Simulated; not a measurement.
# HoP, PBE: a self-consistent calculation at fixed positions

Program: an electronic-structure code (development build), plane waves with its own PAW datasets. The cell matches entry 1537718 of the Crystallography Open Database, at 1.045 times its volume per atom.

## Input

Lengths are in Å, energies in eV and positions fractional. Keys for the starting density, mixing and convergence are left out.

```yaml
crystal:
  lattice:
    - [0.0, 2.851307, 2.851307]
    - [2.851307, 0.0, 2.851307]
    - [2.851307, 2.851307, 0.0]
  atoms:
    - { symbol: Ho, position: [0.0, 0.0, 0.0] }
    - { symbol: P, position: [0.5, 0.5, 0.5] }
kpoints:
  mp_grid: { grid: [6, 6, 6], shift: [0.0, 0.0, 0.0] }
magnetization:
  spin_polarized: false
scf:
  occupations: { method: fermi_dirac }
  lower_state_search: "off"
hamiltonian:
  pseudopotentials: { kind: paw }
  xc: pbe
basis:
  ecutwfc: 420
```

## Result

- Free energy: -12075.3894 eV per cell, -6037.6947 eV per atom (its zero depends on the PAW datasets)
- Energy extrapolated to zero smearing: -12075.0576 eV per cell
- Valence electrons: 26
- k-points at the start of the run: 16
- Spin: not polarised

Electrons near each atom are the smooth valence density's integral over a sphere (radii in Å: Ho 1.40, P 1.39). The spheres may overlap, only waves up to 11 Å⁻¹ are summed, and the values aren't ionic charges.

| Atom | Electrons |
|---|---|
| Ho 1 | 18.92 |
| P 2 | 4.51 |

Long-wave Fourier components of the smooth valence density, as its integral over the cell times exp(-iG·r), in electrons:

| h k l | d, Å | Re | Im |
|---|---|---|---|
| 0 1 0 | 3.292 | 12.2 | 0.00 |
| 1 0 0 | 3.292 | 12.2 | 0.00 |
| 1 1 1 | 3.292 | 12.2 | 0.00 |
| 0 0 1 | 3.292 | 12.2 | 0.00 |
| 0 1 1 | 2.851 | 14.7 | 0.00 |
| 1 0 1 | 2.851 | 14.7 | 0.00 |
| 1 1 0 | 2.851 | 14.7 | 0.00 |
| 0 1 -1 | 2.016 | 9.78 | 0.00 |
| 1 0 -1 | 2.016 | 9.78 | 0.00 |
| 1 1 2 | 2.016 | 9.78 | 0.00 |
| 1 2 1 | 2.016 | 9.78 | 0.00 |
| 1 -1 0 | 2.016 | 9.78 | 0.00 |
| 2 1 1 | 2.016 | 9.78 | 0.00 |
| 0 2 1 | 1.719 | 7.71 | 0.00 |

This state isn't known to be the ground state.
